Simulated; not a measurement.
# HoCl2Nb2, PBEsol: a self-consistent calculation at fixed positions

Program: an electronic-structure code (development build), plane waves with its own PAW datasets. The cell is a known structure type with other elements put in, then strained and with its atoms displaced. It was generated, and needn't be a real material.

## Input

Lengths are in Å, energies in eV and positions fractional. Keys for the starting density, mixing and convergence are left out.

```yaml
crystal:
  lattice:
    - [-0.027056, 4.182449, -0.004485]
    - [4.262423, -0.027056, 0.047138]
    - [2.060495, 2.083138, -5.121584]
  atoms:
    - { symbol: Ho, position: [0.03359, 0.943296, 0.033698] }
    - { symbol: Cl, position: [0.803749, 0.198396, 0.494201] }
    - { symbol: Cl, position: [0.211123, 0.768493, 0.495926] }
    - { symbol: Nb, position: [0.395181, 0.430793, 0.232973] }
    - { symbol: Nb, position: [0.659449, 0.654834, 0.741068] }
kpoints:
  mp_grid: { grid: [5, 5, 4], shift: [0.5, 0.5, 0.0] }
magnetization:
  spin_polarized: false
scf:
  occupations: { method: fermi_dirac }
  lower_state_search: "off"
hamiltonian:
  pseudopotentials: { kind: paw }
  xc: pbesol
basis:
  ecutwfc: 420
```

## Result

- Free energy: -22316.8235 eV per cell, -4463.3647 eV per atom (its zero depends on the PAW datasets)
- Energy extrapolated to zero smearing: -22316.4985 eV per cell
- Valence electrons: 61
- k-points at the start of the run: 51
- Spin: not polarised

Electrons near each atom are the smooth valence density's integral over a sphere (radii in Å: Ho 1.40, Cl 1.28, Nb 1.40). The spheres may overlap, only waves up to 11 Å⁻¹ are summed, and the values aren't ionic charges.

| Atom | Electrons |
|---|---|
| Ho 1 | 19.12 |
| Cl 2 | 6.61 |
| Cl 3 | 6.65 |
| Nb 4 | 11.70 |
| Nb 5 | 11.91 |

Long-wave Fourier components of the smooth valence density, as its integral over the cell times exp(-iG·r), in electrons:

| h k l | d, Å | Re | Im |
|---|---|---|---|
| 0 0 1 | 5.142 | 7.13 | -4.01 |
| 0 1 0 | 3.968 | 3.96 | 9.46 |
| 0 1 1 | 3.906 | 2.14 | 4.23 |
| 1 0 1 | 3.877 | -1.34 | -5.27 |
| 1 0 0 | 3.872 | 6.48 | -1.40 |
| 1 -1 0 | 3.004 | 19.1 | -5.00 |
| 1 1 1 | 2.966 | 19.3 | -6.36 |
| 0 1 -1 | 2.700 | 16.5 | 4.10 |
| 1 0 2 | 2.654 | 19.0 | -7.46 |
| 1 0 -1 | 2.649 | 19.0 | -2.00 |
| 0 1 2 | 2.643 | 22.1 | -1.55 |
| 1 -1 1 | 2.613 | 15.2 | -8.86 |
| 1 1 0 | 2.585 | 17.7 | 1.97 |
| 1 -1 -1 | 2.575 | 14.8 | -5.05 |

This state isn't known to be the ground state.
